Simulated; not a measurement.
# NiO, a composed functional: a self-consistent calculation at fixed positions

Program: an electronic-structure code (development build), plane waves with its own PAW datasets. The cell matches entry 1010093 of the Crystallography Open Database, at 1.054 times its volume per atom.

## Input

Lengths are in Å, energies in eV and positions fractional. Keys for the starting density, mixing and convergence are left out.

```yaml
crystal:
  lattice:
    - [0.0, 2.120773, 2.120773]
    - [2.120773, 0.0, 2.120773]
    - [2.120773, 2.120773, 0.0]
  atoms:
    - { symbol: Ni, position: [0.0, 0.0, 0.0], spin: 2.0 }
    - { symbol: O, position: [0.5, 0.5, 0.5], spin: 0.0 }
kpoints:
  mp_grid: { grid: [7, 7, 7], shift: [0, 0, 0] }
magnetization:
  spin_polarized: true
scf:
  occupations: { method: fermi_dirac, width: 0.063 }
hamiltonian:
  pseudopotentials: { kind: paw }
  xc:
    exchange: pbe
    correlation: pbe
    exx: { coeff: 0.305, omega: 0.312 }
basis:
  ecutwfc: 420
```

## Result

- Free energy: -6405.0882 eV per cell, -3202.5441 eV per atom (its zero depends on the PAW datasets)
- Energy extrapolated to zero smearing: -6405.0882 eV per cell
- Valence electrons: 24
- k-points at the start of the run: 20
- Spin: collinear
- Total spin moment of the cell: about 2.0 μB

Electrons near each atom are the smooth valence density's integral over a sphere (radii in Å: Ni 1.38, O 0.95). The spheres may overlap, only waves up to 11 Å⁻¹ are summed, and the values aren't ionic charges. The spin moments are the program's own, from other spheres that don't overlap.

| Atom | Electrons | Spin moment, μB |
|---|---|---|
| Ni 1 | 17.37 | 1.75 |
| O 2 | 5.74 | 0.22 |

Long-wave Fourier components of the smooth valence density, as its integral over the cell times exp(-iG·r), in electrons:

| h k l | d, Å | Re | Im |
|---|---|---|---|
| 0 0 1 | 2.449 | 8.24 | 0.00 |
| 0 1 0 | 2.449 | 8.24 | 0.00 |
| 1 0 0 | 2.449 | 8.24 | 0.00 |
| 1 1 1 | 2.449 | 8.24 | 0.00 |
| 0 1 1 | 2.121 | 14.2 | 0.00 |
| 1 0 1 | 2.121 | 14.2 | 0.00 |
| 1 1 0 | 2.121 | 14.2 | 0.00 |
| 0 1 -1 | 1.500 | 9.68 | 0.00 |
| 1 0 -1 | 1.500 | 9.68 | 0.00 |
| 1 1 2 | 1.500 | 9.68 | 0.00 |
| 1 2 1 | 1.500 | 9.68 | 0.00 |
| 1 -1 0 | 1.500 | 9.68 | 0.00 |
| 2 1 1 | 1.500 | 9.68 | 0.00 |
| 0 1 2 | 1.279 | 5.15 | 0.00 |

This state isn't known to be the ground state.
